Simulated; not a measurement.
# OIF, a composed functional: a self-consistent calculation at fixed positions

Program: an electronic-structure code (development build), plane waves with its own PAW datasets. The system is an isolated atom, molecule or cluster in a periodic box.

## Input

Lengths are in Å, energies in eV and positions fractional. Keys for the starting density, mixing and convergence are left out.

```yaml
crystal:
  lattice:
    - [14.693814, 0.0, 0.0]
    - [0.0, 14.693814, 0.0]
    - [0.0, 0.0, 14.693814]
  atoms:
    - { symbol: O, position: [0.5, 0.5, 0.5] }
    - { symbol: I, position: [0.5, 0.5, 0.636231093] }
    - { symbol: F, position: [0.5, 0.5, 0.423809424] }
kpoints:
  mp_grid: { grid: [1, 1, 1], shift: [0.0, 0.0, 0.0] }
magnetization:
  spin_polarized: false
scf:
  occupations: { method: gaussian, width: 0.0663 }
  lower_state_search: "off"
hamiltonian:
  pseudopotentials: { kind: paw }
  xc: { exchange: r2scan, correlation: pbe }
basis:
  ecutwfc: 500
```

## Result

- Free energy: -8894.2487 eV per cell, -2964.7496 eV per atom (its zero depends on the PAW datasets)
- Energy extrapolated to zero smearing: -8894.2223 eV per cell
- Valence electrons: 30
- k-points at the start of the run: 1
- Spin: not polarised

Electrons near each atom are the smooth valence density's integral over a sphere (radii in Å: O 0.95, I 1.40, F 0.96). The spheres may overlap, only waves up to 11 Å⁻¹ are summed, and the values aren't ionic charges.

| Atom | Electrons |
|---|---|
| O 1 | 6.68 |
| I 2 | 14.96 |
| F 3 | 7.44 |

Long-wave Fourier components of the smooth valence density, as its integral over the cell times exp(-iG·r), in electrons:

| h k l | d, Å | Re | Im |
|---|---|---|---|
| 0 0 1 | 14.694 | -23.0 | 9.26 |
| 0 1 0 | 14.694 | -29.4 | 0.00 |
| 1 0 0 | 14.694 | -29.4 | 0.00 |
| 0 1 1 | 10.390 | 22.5 | -8.97 |
| 0 1 -1 | 10.390 | 22.5 | 8.97 |
| 1 0 1 | 10.390 | 22.5 | -8.97 |
| 1 0 -1 | 10.390 | 22.5 | 8.97 |
| 1 1 0 | 10.390 | 28.8 | 0.00 |
| 1 -1 0 | 10.390 | 28.8 | 0.00 |
| 1 1 1 | 8.483 | -22.1 | 8.69 |
| 1 1 -1 | 8.483 | -22.1 | -8.69 |
| 1 -1 1 | 8.483 | -22.1 | 8.69 |
| 1 -1 -1 | 8.483 | -22.1 | -8.69 |
| 0 0 2 | 7.347 | 7.42 | -9.78 |

This state isn't known to be the ground state.
